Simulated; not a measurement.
# Si2Pd2Ce, HSE06: a self-consistent calculation at fixed positions

Program: an electronic-structure code (development build), plane waves with its own PAW datasets. The cell is a known structure type with other elements put in, at an estimated volume. It was generated, and needn't be a real material.

## Input

Lengths are in Å, energies in eV and positions fractional. Keys for the starting density, mixing and convergence are left out.

```yaml
crystal:
  lattice:
    - [0.0, 4.190139, 0.0]
    - [4.190139, 0.0, 0.0]
    - [2.095069, 2.095069, -4.974167]
  atoms:
    - { symbol: Si, position: [0.371, 0.371, 0.258] }
    - { symbol: Si, position: [0.629, 0.629, 0.742] }
    - { symbol: Pd, position: [0.75, 0.25, 0.5] }
    - { symbol: Pd, position: [0.25, 0.75, 0.5] }
    - { symbol: Ce, position: [0.0, 0.0, 0.0] }
kpoints:
  mp_grid: { grid: [3, 3, 2], shift: [0, 0, 0] }
magnetization:
  spin_polarized: false
scf:
  occupations: { method: fermi_dirac }
hamiltonian:
  pseudopotentials: { kind: paw }
  xc: hse06
basis:
  ecutwfc: 420
```

## Result

The hybrid ran on the mesh above. Its free energy and density were then corrected to a 5×5×4 mesh, by adding the change that a PBE run showed between the two meshes.

- Free energy: -21806.4232 eV per cell, -4361.2846 eV per atom (its zero depends on the PAW datasets)
- Valence electrons: 56
- k-points at the start of the run: 8
- Spin: not polarised

Electrons near each atom are the smooth valence density's integral over a sphere (radii in Å: Si 1.40, Pd 1.40, Ce 1.40). The spheres may overlap, only waves up to 11 Å⁻¹ are summed, and the values aren't ionic charges.

| Atom | Electrons |
|---|---|
| Si 1 | 3.67 |
| Si 2 | 3.67 |
| Pd 3 | 17.68 |
| Pd 4 | 17.68 |
| Ce 5 | 9.18 |

Long-wave Fourier components of the smooth valence density, as its integral over the cell times exp(-iG·r), in electrons:

| h k l | d, Å | Re | Im |
|---|---|---|---|
| 0 0 1 | 4.974 | -22.6 | 0.00 |
| 0 1 0 | 3.862 | 3.80 | 0.00 |
| 0 1 1 | 3.862 | 3.80 | 0.00 |
| 1 0 0 | 3.862 | 3.80 | 0.00 |
| 1 0 1 | 3.862 | 3.80 | 0.00 |
| 1 -1 0 | 2.963 | -16.9 | 0.00 |
| 1 1 1 | 2.963 | -16.9 | 0.00 |
| 0 1 2 | 2.600 | 4.23 | 0.00 |
| 0 1 -1 | 2.600 | 4.23 | 0.00 |
| 1 0 2 | 2.600 | 4.23 | 0.00 |
| 1 0 -1 | 2.600 | 4.23 | 0.00 |
| 1 -1 1 | 2.546 | 23.1 | 0.00 |
| 1 -1 -1 | 2.546 | 23.1 | 0.00 |
| 1 1 0 | 2.546 | 23.1 | 0.00 |

This state isn't known to be the ground state.
